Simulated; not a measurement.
# Mo2C3Te2, r2SCAN: a self-consistent calculation at fixed positions

Program: an electronic-structure code (development build), plane waves with its own PAW datasets. The cell is a known structure type with other elements put in, then strained and with its atoms displaced. It was generated, and needn't be a real material.

## Input

Lengths are in Å, energies in eV and positions fractional. Keys for the starting density, mixing and convergence are left out.

```yaml
crystal:
  lattice:
    - [-0.144376, 3.623979, -0.011317]
    - [6.369251, -2.064171, 0.099051]
    - [2.14422, -0.071304, -5.435198]
  atoms:
    - { symbol: Mo, position: [0.154262, 0.307405, 0.669059] }
    - { symbol: Mo, position: [0.854588, 0.704814, 0.320471] }
    - { symbol: C, position: [0.010487, 0.004759, 0.989565] }
    - { symbol: Te, position: [0.387033, 0.78273, 0.817662] }
    - { symbol: Te, position: [0.613116, 0.220635, 0.171513] }
    - { symbol: C, position: [0.751539, 0.500993, 0.738494] }
    - { symbol: C, position: [0.244759, 0.48877, 0.26275] }
kpoints:
  mp_grid: { grid: [5, 3, 4], shift: [0.0, 0.0, 0.0] }
magnetization:
  spin_polarized: false
scf:
  occupations: { method: gaussian, width: 0.0369 }
  lower_state_search: "off"
hamiltonian:
  pseudopotentials: { kind: paw }
  xc: r2scan
basis:
  ecutwfc: 500
```

## Result

- Free energy: -24668.6782 eV per cell, -3524.0969 eV per atom (its zero depends on the PAW datasets)
- Energy extrapolated to zero smearing: -24668.6758 eV per cell
- Valence electrons: 72
- k-points at the start of the run: 31
- Spin: not polarised

Electrons near each atom are the smooth valence density's integral over a sphere (radii in Å: Mo 1.40, C 1.06, Te 1.40). The spheres may overlap, only waves up to 11 Å⁻¹ are summed, and the values aren't ionic charges.

| Atom | Electrons |
|---|---|
| Mo 1 | 12.52 |
| Mo 2 | 12.42 |
| C 3 | 3.56 |
| Te 4 | 13.83 |
| Te 5 | 13.84 |
| C 6 | 3.54 |
| C 7 | 3.52 |

Long-wave Fourier components of the smooth valence density, as its integral over the cell times exp(-iG·r), in electrons:

| h k l | d, Å | Re | Im |
|---|---|---|---|
| 0 1 0 | 5.879 | -5.69 | -0.09 |
| 0 0 1 | 5.466 | 4.13 | 0.28 |
| 0 1 1 | 4.972 | 5.00 | -0.47 |
| 1 -1 0 | 3.532 | -3.44 | -0.15 |
| 0 1 -1 | 3.443 | 11.2 | -0.26 |
| 1 0 0 | 3.384 | -2.74 | -0.45 |
| 1 -1 -1 | 3.114 | 8.79 | -0.42 |
| 0 2 1 | 3.082 | -14.6 | -0.08 |
| 1 0 1 | 3.024 | 9.32 | 0.16 |
| 0 2 0 | 2.939 | -21.9 | 1.45 |
| 0 1 2 | 2.900 | -18.1 | -0.82 |
| 1 -1 1 | 2.838 | -23.6 | -1.36 |
| 1 -2 0 | 2.765 | -3.73 | -0.50 |
| 1 -2 -1 | 2.754 | 33.2 | -0.43 |

This state isn't known to be the ground state.
